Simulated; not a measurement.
# La2Sn2Se4O2, a composed functional: a self-consistent calculation at fixed positions

Program: an electronic-structure code (development build), plane waves with its own PAW datasets. The cell is a known structure type with other elements put in, then strained and with its atoms displaced. It was generated, and needn't be a real material.

## Input

Lengths are in Å, energies in eV and positions fractional. Keys for the starting density, mixing and convergence are left out.

```yaml
crystal:
  lattice:
    - [4.221724, 0.01323, -0.014602]
    - [0.013267, 4.198562, 0.003288]
    - [-0.045544, 0.010225, 13.121883]
  atoms:
    - { symbol: La, position: [0.284776, 0.232506, 0.099692] }
    - { symbol: La, position: [0.720559, 0.746547, 0.90117] }
    - { symbol: Sn, position: [0.255977, 0.26563, 0.605671] }
    - { symbol: Sn, position: [0.749343, 0.751326, 0.390199] }
    - { symbol: Se, position: [0.272177, 0.244585, 0.406712] }
    - { symbol: Se, position: [0.759783, 0.750003, 0.585407] }
    - { symbol: Se, position: [0.243358, 0.2339, 0.792437] }
    - { symbol: Se, position: [0.744732, 0.747024, 0.208473] }
    - { symbol: O, position: [0.749551, 0.270703, 0.995656] }
    - { symbol: O, position: [0.232774, 0.753811, 0.996331] }
kpoints:
  mp_grid: { grid: [4, 4, 2], shift: [0.0, 0.0, 0.5] }
magnetization:
  spin_polarized: false
scf:
  occupations: { method: fermi_dirac }
  lower_state_search: "off"
hamiltonian:
  pseudopotentials: { kind: paw }
  xc: { exchange: rpw86, correlation: vwn5 }
basis:
  ecutwfc: 420
```

## Result

- Free energy: -48345.1597 eV per cell, -4834.5160 eV per atom (its zero depends on the PAW datasets)
- Energy extrapolated to zero smearing: -48345.0911 eV per cell
- Valence electrons: 126
- k-points at the start of the run: 16
- Spin: not polarised

Electrons near each atom are the smooth valence density's integral over a sphere (radii in Å: La 1.40, Sn 1.40, Se 1.40, O 0.95). The spheres may overlap, only waves up to 11 Å⁻¹ are summed, and the values aren't ionic charges.

| Atom | Electrons |
|---|---|
| La 1 | 8.15 |
| La 2 | 8.19 |
| Sn 3 | 12.26 |
| Sn 4 | 12.30 |
| Se 5 | 15.13 |
| Se 6 | 15.13 |
| Se 7 | 15.17 |
| Se 8 | 15.23 |
| O 9 | 5.70 |
| O 10 | 5.69 |

Long-wave Fourier components of the smooth valence density, as its integral over the cell times exp(-iG·r), in electrons:

| h k l | d, Å | Re | Im |
|---|---|---|---|
| 0 0 1 | 13.122 | -10.7 | -0.68 |
| 0 0 2 | 6.561 | 9.48 | 1.49 |
| 0 0 3 | 4.374 | 0.38 | 1.60 |
| 1 0 0 | 4.222 | -3.27 | 0.17 |
| 0 1 0 | 4.199 | 0.58 | 0.19 |
| 1 0 -1 | 4.027 | -17.1 | -2.47 |
| 1 0 1 | 4.011 | 16.6 | 2.00 |
| 0 1 1 | 4.001 | 17.1 | -0.04 |
| 0 1 -1 | 3.997 | -16.1 | -0.28 |
| 1 0 -2 | 3.561 | -6.71 | 1.94 |
| 1 0 2 | 3.539 | 5.56 | -0.59 |
| 0 1 2 | 3.539 | 4.90 | 2.01 |
| 0 1 -2 | 3.534 | -7.52 | -0.77 |
| 0 0 4 | 3.280 | -16.3 | -1.33 |

This state isn't known to be the ground state.
